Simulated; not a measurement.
# Ba16O16, PBEsol +U: a self-consistent calculation at fixed positions

Program: an electronic-structure code (development build), plane waves with its own PAW datasets. The cell is a crystal's, with a point defect. It was generated, and needn't be a real material.

## Input

Lengths are in Å, energies in eV and positions fractional. Keys for the starting density, mixing and convergence are left out.

```yaml
crystal:
  lattice:
    - [-5.57497205, 5.57497205, 5.57497205]
    - [5.57497205, -5.57497205, 5.57497205]
    - [5.57497205, 5.57497205, -5.57497205]
  atoms:
    - { symbol: Ba, position: [0.988849305, 0.988849305, 0.0] }
    - { symbol: Ba, position: [0.988849305, 0.25, 0.738849305] }
    - { symbol: Ba, position: [0.0, 0.5, 0.5] }
    - { symbol: Ba, position: [0.0, 0.75, 0.25] }
    - { symbol: Ba, position: [0.25, 0.988849305, 0.738849305] }
    - { symbol: Ba, position: [0.25, 0.25, 0.5] }
    - { symbol: Ba, position: [0.25, 0.511150695, 0.261150695] }
    - { symbol: Ba, position: [0.25, 0.75, 0.0] }
    - { symbol: Ba, position: [0.5, 0.0, 0.5] }
    - { symbol: Ba, position: [0.511150695, 0.25, 0.261150695] }
    - { symbol: Ba, position: [0.511150695, 0.511150695, 0.0] }
    - { symbol: Ba, position: [0.5, 0.75, 0.75] }
    - { symbol: Ba, position: [0.75, 0.0, 0.25] }
    - { symbol: Ba, position: [0.75, 0.25, 0.0] }
    - { symbol: Ba, position: [0.75, 0.5, 0.75] }
    - { symbol: Ba, position: [0.75, 0.75, 0.5] }
    - { symbol: O, position: [0.5, 0.5, 0.5] }
    - { symbol: O, position: [0.5, 0.75, 0.25] }
    - { symbol: O, position: [0.5, 0.0, 0.0] }
    - { symbol: O, position: [0.5, 0.25, 0.75] }
    - { symbol: O, position: [0.75, 0.5, 0.25] }
    - { symbol: O, position: [0.75, 0.75, 0.0] }
    - { symbol: O, position: [0.75, 0.0, 0.75] }
    - { symbol: O, position: [0.75, 0.25, 0.5] }
    - { symbol: O, position: [0.0, 0.5, 0.0] }
    - { symbol: O, position: [0.0, 0.75, 0.75] }
    - { symbol: O, position: [0.0, 0.0, 0.5] }
    - { symbol: O, position: [0.0, 0.25, 0.25] }
    - { symbol: O, position: [0.25, 0.5, 0.75] }
    - { symbol: O, position: [0.25, 0.75, 0.5] }
    - { symbol: O, position: [0.25, 0.0, 0.25] }
    - { symbol: O, position: [0.25, 0.25, 0.0], spin: 1.0 }
kpoints:
  mp_grid: { grid: [3, 3, 3], shift: [0.0, 0.0, 0.0] }
magnetization:
  spin_polarized: true
scf:
  occupations: { method: fermi_dirac, width: 0.0289 }
hamiltonian:
  pseudopotentials: { kind: paw }
  xc: pbesol
  hubbard:
    projectors: all-electron-ortho-atomic
    sites: [{ species: O, l: p, u_eff: 5.11 }]
basis:
  ecutwfc: 420
total_charge: 1
```

## Result

- Free energy: -102804.5088 eV per cell, -3212.6409 eV per atom (its zero depends on the PAW datasets)
- Energy extrapolated to zero smearing: -102804.5088 eV per cell
- Valence electrons: 255
- k-points at the start of the run: 14 (the crystal's symmetry wasn't imposed)
- Spin: collinear

Electrons near each atom are the smooth valence density's integral over a sphere (radii in Å: Ba 1.40, O 0.95). The spheres may overlap, only waves up to 11 Å⁻¹ are summed, and the values aren't ionic charges. The spin moments are the program's own, from other spheres that don't overlap.

| Atom | Electrons | Spin moment, μB |
|---|---|---|
| Ba 1 | 7.37 | 0.00 |
| Ba 2 | 7.37 | 0.00 |
| Ba 3 | 7.38 | 0.00 |
| Ba 4 | 7.38 | 0.00 |
| Ba 5 | 7.37 | 0.00 |
| Ba 6 | 7.37 | 0.00 |
| Ba 7 | 7.37 | 0.00 |
| Ba 8 | 7.38 | 0.00 |
| Ba 9 | 7.38 | 0.00 |
| Ba 10 | 7.37 | 0.00 |
| Ba 11 | 7.37 | 0.00 |
| Ba 12 | 7.38 | 0.00 |
| Ba 13 | 7.38 | 0.00 |
| Ba 14 | 7.37 | 0.00 |
| Ba 15 | 7.38 | 0.00 |
| Ba 16 | 7.37 | 0.00 |
| O 17 | 5.62 | 0.00 |
| O 18 | 5.62 | 0.00 |
| O 19 | 5.62 | 0.00 |
| O 20 | 5.62 | 0.00 |
| O 21 | 5.62 | 0.00 |
| O 22 | 5.64 | 0.01 |
| O 23 | 5.62 | 0.00 |
| O 24 | 5.64 | 0.01 |
| O 25 | 5.62 | 0.00 |
| O 26 | 5.62 | 0.00 |
| O 27 | 5.62 | 0.00 |
| O 28 | 5.62 | 0.00 |
| O 29 | 5.62 | 0.00 |
| O 30 | 5.64 | 0.01 |
| O 31 | 5.62 | 0.00 |
| O 32 | 5.40 | 0.92 |

Long-wave Fourier components of the smooth valence density, as its integral over the cell times exp(-iG·r), in electrons:

| h k l | d, Å | Re | Im |
|---|---|---|---|
| 0 0 1 | 7.884 | -2.54 | 0.00 |
| 0 1 0 | 7.884 | 0.00 | 2.52 |
| 0 1 -1 | 7.884 | 0.00 | 2.52 |
| 1 0 0 | 7.884 | 0.00 | 2.54 |
| 1 0 -1 | 7.884 | 0.00 | 2.54 |
| 1 -1 0 | 7.884 | -2.52 | 0.00 |
| 1 1 -1 | 5.575 | 0.33 | 0.00 |
| 1 -1 1 | 5.575 | -0.33 | 0.00 |
| 1 -1 -1 | 5.575 | -0.33 | 0.00 |
| 0 1 1 | 4.552 | 0.00 | 1.85 |
| 0 1 -2 | 4.552 | 0.00 | 1.85 |
| 0 2 -1 | 4.552 | 1.76 | 0.00 |
| 1 0 1 | 4.552 | 0.00 | 1.88 |
| 1 0 -2 | 4.552 | 0.00 | 1.88 |

This state isn't known to be the ground state.
